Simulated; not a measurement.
# Ce2Br, PBE0: a self-consistent calculation at fixed positions

Program: an electronic-structure code (development build), plane waves with its own PAW datasets. The cell is a known structure type with other elements put in, at an estimated volume. It was generated, and needn't be a real material.

## Input

Lengths are in Å, energies in eV and positions fractional. Keys for the starting density, mixing and convergence are left out.

```yaml
crystal:
  lattice:
    - [0.0, 3.38232071, 3.38232071]
    - [3.38232071, 0.0, 3.38232071]
    - [3.38232071, 3.38232071, 0.0]
  atoms:
    - { symbol: Ce, position: [0.25, 0.25, 0.25], spin: 1.0 }
    - { symbol: Ce, position: [0.75, 0.75, 0.75], spin: 1.0 }
    - { symbol: Br, position: [0.0, 0.0, 0.0] }
kpoints:
  mp_grid: { grid: [5, 5, 5], shift: [0, 0, 0] }
magnetization:
  spin_polarized: true
scf:
  occupations: { method: fermi_dirac }
hamiltonian:
  pseudopotentials: { kind: paw }
  xc: pbe0
basis:
  ecutwfc: 420
```

## Result

- Free energy: -15941.3841 eV per cell, -5313.7947 eV per atom (its zero depends on the PAW datasets)
- Energy extrapolated to zero smearing: -15941.3746 eV per cell
- Valence electrons: 31
- k-points at the start of the run: 10
- Spin: collinear
- Total spin moment of the cell: about 3.0 μB

Electrons near each atom are the smooth valence density's integral over a sphere (radii in Å: Ce 1.40, Br 1.40). The spheres may overlap, only waves up to 11 Å⁻¹ are summed, and the values aren't ionic charges. The spin moments are the program's own, from other spheres that don't overlap.

| Atom | Electrons | Spin moment, μB |
|---|---|---|
| Ce 1 | 9.55 | 1.17 |
| Ce 2 | 9.55 | 1.17 |
| Br 3 | 6.43 | 0.03 |

Long-wave Fourier components of the smooth valence density, as its integral over the cell times exp(-iG·r), in electrons:

| h k l | d, Å | Re | Im |
|---|---|---|---|
| 0 0 1 | 3.906 | 3.93 | 0.00 |
| 0 1 0 | 3.906 | 3.94 | 0.00 |
| 1 0 0 | 3.906 | 3.93 | 0.00 |
| 1 1 1 | 3.906 | 3.93 | 0.00 |
| 0 1 1 | 3.382 | -7.57 | 0.00 |
| 1 0 1 | 3.382 | -7.58 | 0.00 |
| 1 1 0 | 3.382 | -7.53 | 0.00 |
| 0 1 -1 | 2.392 | 7.24 | 0.00 |
| 1 0 -1 | 2.392 | 7.26 | 0.00 |
| 1 1 2 | 2.392 | 7.31 | 0.00 |
| 1 -1 0 | 2.392 | 7.27 | 0.00 |
| 1 2 1 | 2.392 | 7.23 | 0.00 |
| 2 1 1 | 2.392 | 7.27 | 0.00 |
| 0 1 2 | 2.040 | 0.79 | 0.00 |

This state isn't known to be the ground state. A hybrid can settle in a wrong state on a partly filled d or f shell, so these values are doubtful.
